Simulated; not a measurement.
# La2O2Yb, PBE: a self-consistent calculation at fixed positions

Program: an electronic-structure code (development build), plane waves with its own PAW datasets. The cell is a known structure type with other elements put in, then strained and with its atoms displaced. It was generated, and needn't be a real material.

## Input

Lengths are in Å, energies in eV and positions fractional. Keys for the starting density, mixing and convergence are left out.

```yaml
crystal:
  lattice:
    - [0.058216, 3.686436, -0.001844]
    - [3.595251, 0.058216, 0.009228]
    - [1.808763, 1.875917, -7.056504]
  atoms:
    - { symbol: La, position: [0.325092, 0.315743, 0.3435] }
    - { symbol: La, position: [0.686081, 0.672504, 0.653664] }
    - { symbol: O, position: [0.145674, 0.156112, 0.704234] }
    - { symbol: O, position: [0.86433, 0.868067, 0.287736] }
    - { symbol: Yb, position: [0.009846, 0.978734, 0.002948] }
kpoints:
  mp_grid: { grid: [5, 5, 3], shift: [0.5, 0.0, 0.5] }
magnetization:
  spin_polarized: false
scf:
  occupations: { method: fermi_dirac }
  lower_state_search: "off"
hamiltonian:
  pseudopotentials: { kind: paw }
  xc: pbe
basis:
  ecutwfc: 420
```

## Result

- Free energy: -27435.4336 eV per cell, -5487.0867 eV per atom (its zero depends on the PAW datasets)
- Energy extrapolated to zero smearing: -27435.3591 eV per cell
- Valence electrons: 58
- k-points at the start of the run: 38
- Spin: not polarised

Electrons near each atom are the smooth valence density's integral over a sphere (radii in Å: La 1.40, O 0.95, Yb 1.40). The spheres may overlap, only waves up to 11 Å⁻¹ are summed, and the values aren't ionic charges.

| Atom | Electrons |
|---|---|
| La 1 | 8.41 |
| La 2 | 8.40 |
| O 3 | 5.69 |
| O 4 | 5.72 |
| Yb 5 | 22.45 |

Long-wave Fourier components of the smooth valence density, as its integral over the cell times exp(-iG·r), in electrons:

| h k l | d, Å | Re | Im |
|---|---|---|---|
| 0 0 1 | 7.060 | 9.06 | -0.57 |
| 1 0 1 | 3.567 | 18.3 | -1.33 |
| 1 0 0 | 3.565 | 19.8 | -1.16 |
| 0 0 2 | 3.530 | 5.85 | -1.17 |
| 0 1 0 | 3.487 | 19.3 | 1.75 |
| 0 1 1 | 3.478 | 18.4 | 1.52 |
| 1 0 2 | 2.903 | 15.4 | -1.88 |
| 1 0 -1 | 2.900 | 15.5 | -0.57 |
| 0 1 -1 | 2.864 | 15.1 | 3.44 |
| 0 1 2 | 2.849 | 15.1 | 2.15 |
| 1 1 1 | 2.615 | 29.3 | 0.19 |
| 1 -1 0 | 2.533 | 28.1 | -2.91 |
| 1 1 0 | 2.454 | 9.37 | 1.20 |
| 1 1 2 | 2.450 | 9.49 | 0.58 |

This state isn't known to be the ground state.
